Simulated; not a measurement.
# PbF6K2, PBE: a self-consistent calculation at fixed positions

Program: an electronic-structure code (development build), plane waves with its own PAW datasets. The cell is a known structure type with other elements put in, at an estimated volume. It was generated, and needn't be a real material.

## Input

Lengths are in Å, energies in eV and positions fractional. Keys for the starting density, mixing and convergence are left out.

```yaml
crystal:
  lattice:
    - [3.030359, 5.248734, 0.0]
    - [-3.030359, 5.248734, 0.0]
    - [0.0, 0.0, 4.722664]
  atoms:
    - { symbol: Pb, position: [0.0, 0.0, 0.0] }
    - { symbol: F, position: [0.3254, 0.8373, 0.2299] }
    - { symbol: F, position: [0.8373, 0.3254, 0.2299] }
    - { symbol: F, position: [0.8373, 0.8373, 0.2299] }
    - { symbol: F, position: [0.1627, 0.1627, 0.7701] }
    - { symbol: F, position: [0.1627, 0.6746, 0.7701] }
    - { symbol: F, position: [0.6746, 0.1627, 0.7701] }
    - { symbol: K, position: [0.3333, 0.3334, 0.2955] }
    - { symbol: K, position: [0.6667, 0.6666, 0.7045] }
kpoints:
  mp_grid: { grid: [4, 4, 4], shift: [0.0, 0.0, 0.0] }
magnetization:
  spin_polarized: false
scf:
  occupations: { method: fermi_dirac, width: 0.0123 }
  lower_state_search: "off"
hamiltonian:
  pseudopotentials: { kind: paw }
  xc: pbe
basis:
  ecutwfc: 420
```

## Result

- Free energy: -19836.7396 eV per cell, -2204.0822 eV per atom (its zero depends on the PAW datasets)
- Energy extrapolated to zero smearing: -19836.7396 eV per cell
- Valence electrons: 74
- k-points at the start of the run: 24
- Spin: not polarised

Electrons near each atom are the smooth valence density's integral over a sphere (radii in Å: Pb 1.40, F 0.96, K 1.40). The spheres may overlap, only waves up to 11 Å⁻¹ are summed, and the values aren't ionic charges.

| Atom | Electrons |
|---|---|
| Pb 1 | 12.54 |
| F 2 | 6.71 |
| F 3 | 6.71 |
| F 4 | 6.71 |
| F 5 | 6.71 |
| F 6 | 6.71 |
| F 7 | 6.71 |
| K 8 | 7.79 |
| K 9 | 7.79 |

Long-wave Fourier components of the smooth valence density, as its integral over the cell times exp(-iG·r), in electrons:

| h k l | d, Å | Re | Im |
|---|---|---|---|
| 0 1 0 | 5.249 | 11.3 | 0.00 |
| 1 1 0 | 5.249 | 11.4 | 0.00 |
| 1 0 0 | 5.249 | 11.4 | 0.00 |
| 0 0 1 | 4.723 | 11.3 | 0.00 |
| 0 1 1 | 3.511 | 11.0 | 0.00 |
| 0 1 -1 | 3.511 | 10.8 | 0.00 |
| 1 0 1 | 3.511 | 11.0 | 0.00 |
| 1 0 -1 | 3.511 | 10.8 | 0.00 |
| 1 1 1 | 3.511 | 10.8 | 0.00 |
| 1 1 -1 | 3.511 | 11.0 | 0.00 |
| 1 2 0 | 3.030 | 6.62 | 0.00 |
| 1 -1 0 | 3.030 | 6.62 | 0.00 |
| 2 1 0 | 3.030 | 6.62 | 0.00 |
| 0 2 0 | 2.624 | -13.2 | 0.00 |

This state isn't known to be the ground state.
